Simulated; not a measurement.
# TiNaSe2Cl, PBE0: a self-consistent calculation at fixed positions

Program: an electronic-structure code (development build), plane waves with its own PAW datasets. The cell is a crystal's, with a point defect. It was generated, and needn't be a real material.

## Input

Lengths are in Å, energies in eV and positions fractional. Keys for the starting density, mixing and convergence are left out.

```yaml
crystal:
  lattice:
    - [1.992161, 3.452262, -0.004041]
    - [-1.988335, 3.450053, -0.001355]
    - [-1.99492, 1.143117, 7.884462]
  atoms:
    - { symbol: Ti, position: [0.970974, 0.021207, 0.017314] }
    - { symbol: Na, position: [0.500468, 0.039807, 0.495393] }
    - { symbol: Se, position: [0.3344, 0.412882, 0.822306] }
    - { symbol: Se, position: [0.743033, 0.565146, 0.186044] }
    - { symbol: Cl, position: [0.330689, 0.184788, 0.205398] }
kpoints:
  mp_grid: { grid: [3, 3, 1], shift: [0, 0, 0] }
magnetization:
  spin_polarized: false
scf:
  occupations: { method: fermi_dirac }
hamiltonian:
  pseudopotentials: { kind: paw }
  xc: pbe0
basis:
  ecutwfc: 420
```

## Result

The hybrid ran on the mesh above. Its free energy and density were then corrected to a 5×5×3 mesh, by adding the change that a PBE run showed between the two meshes.

- Free energy: -16006.0735 eV per cell, -3201.2147 eV per atom (its zero depends on the PAW datasets)
- Valence electrons: 60
- k-points at the start of the run: 5
- Spin: not polarised

Electrons near each atom are the smooth valence density's integral over a sphere (radii in Å: Ti 1.40, Na 1.40, Se 1.40, Cl 1.28). The spheres may overlap, only waves up to 11 Å⁻¹ are summed, and the values aren't ionic charges.

| Atom | Electrons |
|---|---|
| Ti 1 | 10.84 |
| Na 2 | 8.30 |
| Se 3 | 15.05 |
| Se 4 | 15.75 |
| Cl 5 | 6.81 |

Long-wave Fourier components of the smooth valence density, as its integral over the cell times exp(-iG·r), in electrons:

| h k l | d, Å | Re | Im |
|---|---|---|---|
| 0 0 1 | 7.884 | 16.7 | -7.67 |
| 0 0 2 | 3.942 | -4.95 | -2.94 |
| 1 1 0 | 3.416 | -7.23 | 3.39 |
| 1 0 0 | 3.413 | -7.66 | -0.43 |
| 0 1 1 | 3.411 | -0.99 | -2.97 |
| 1 0 -1 | 3.313 | -5.34 | 4.25 |
| 1 1 1 | 3.312 | -8.28 | 6.36 |
| 0 1 0 | 3.308 | -4.51 | -7.81 |
| 1 1 -1 | 2.983 | 29.7 | -6.43 |
| 0 1 2 | 2.978 | 30.6 | -1.50 |
| 1 0 1 | 2.977 | 26.3 | -2.84 |
| 1 0 -2 | 2.790 | -8.46 | 6.78 |
| 1 1 2 | 2.786 | -9.32 | 4.27 |
| 0 1 -1 | 2.785 | -12.5 | 0.50 |

A later search on this cell and these settings reached a state 10 meV per atom lower, so the state above isn't the ground state.
